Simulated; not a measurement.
# Sb2Au2Na2, PBE: a self-consistent calculation at fixed positions

Program: an electronic-structure code (development build), plane waves with its own PAW datasets. The cell is a known structure type with other elements put in, then strained and with its atoms displaced. It was generated, and needn't be a real material.

## Input

Lengths are in Å, energies in eV and positions fractional. Keys for the starting density, mixing and convergence are left out.

```yaml
crystal:
  lattice:
    - [4.454437, -0.018616, 0.012551]
    - [-2.24334, 3.893981, 0.009354]
    - [0.023313, 0.033522, 8.212874]
  atoms:
    - { symbol: Sb, position: [0.300939, 0.642311, 0.775859] }
    - { symbol: Sb, position: [0.644151, 0.291874, 0.270421] }
    - { symbol: Au, position: [0.327436, 0.614786, 0.283414] }
    - { symbol: Au, position: [0.731752, 0.337823, 0.786204] }
    - { symbol: Na, position: [0.986853, 0.014752, 0.991758] }
    - { symbol: Na, position: [0.956708, 0.919856, 0.504776] }
kpoints:
  mp_grid: { grid: [5, 5, 3], shift: [0.0, 0.0, 0.0] }
magnetization:
  spin_polarized: false
scf:
  occupations: { method: fermi_dirac }
  lower_state_search: "off"
hamiltonian:
  pseudopotentials: { kind: paw }
  xc: pbe
basis:
  ecutwfc: 420
```

## Result

- Free energy: -42240.4280 eV per cell, -7040.0713 eV per atom (its zero depends on the PAW datasets)
- Energy extrapolated to zero smearing: -42240.3748 eV per cell
- Valence electrons: 86
- k-points at the start of the run: 38
- Spin: not polarised

Electrons near each atom are the smooth valence density's integral over a sphere (radii in Å: Sb 1.40, Au 1.40, Na 1.40). The spheres may overlap, only waves up to 11 Å⁻¹ are summed, and the values aren't ionic charges.

| Atom | Electrons |
|---|---|
| Sb 1 | 13.55 |
| Sb 2 | 13.29 |
| Au 3 | 18.02 |
| Au 4 | 18.20 |
| Na 5 | 8.33 |
| Na 6 | 8.29 |

Long-wave Fourier components of the smooth valence density, as its integral over the cell times exp(-iG·r), in electrons:

| h k l | d, Å | Re | Im |
|---|---|---|---|
| 0 0 1 | 8.213 | 0.76 | 0.55 |
| 0 0 2 | 4.106 | -32.5 | 18.9 |
| 0 1 0 | 3.885 | -13.8 | -1.82 |
| 1 -1 0 | 3.878 | -12.3 | 5.06 |
| 1 0 0 | 3.850 | -3.80 | 2.39 |
| 0 1 1 | 3.523 | 2.85 | -6.05 |
| 1 -1 1 | 3.508 | 2.55 | -5.28 |
| 1 -1 -1 | 3.506 | -6.05 | 6.69 |
| 0 1 -1 | 3.501 | -1.51 | -5.82 |
| 1 0 1 | 3.498 | -5.71 | 9.73 |
| 1 0 -1 | 3.474 | 8.60 | -6.60 |
| 0 1 2 | 2.833 | 33.4 | -1.91 |
| 1 0 2 | 2.821 | 26.0 | -2.00 |
| 1 -1 2 | 2.821 | 29.8 | -11.5 |

This state isn't known to be the ground state.
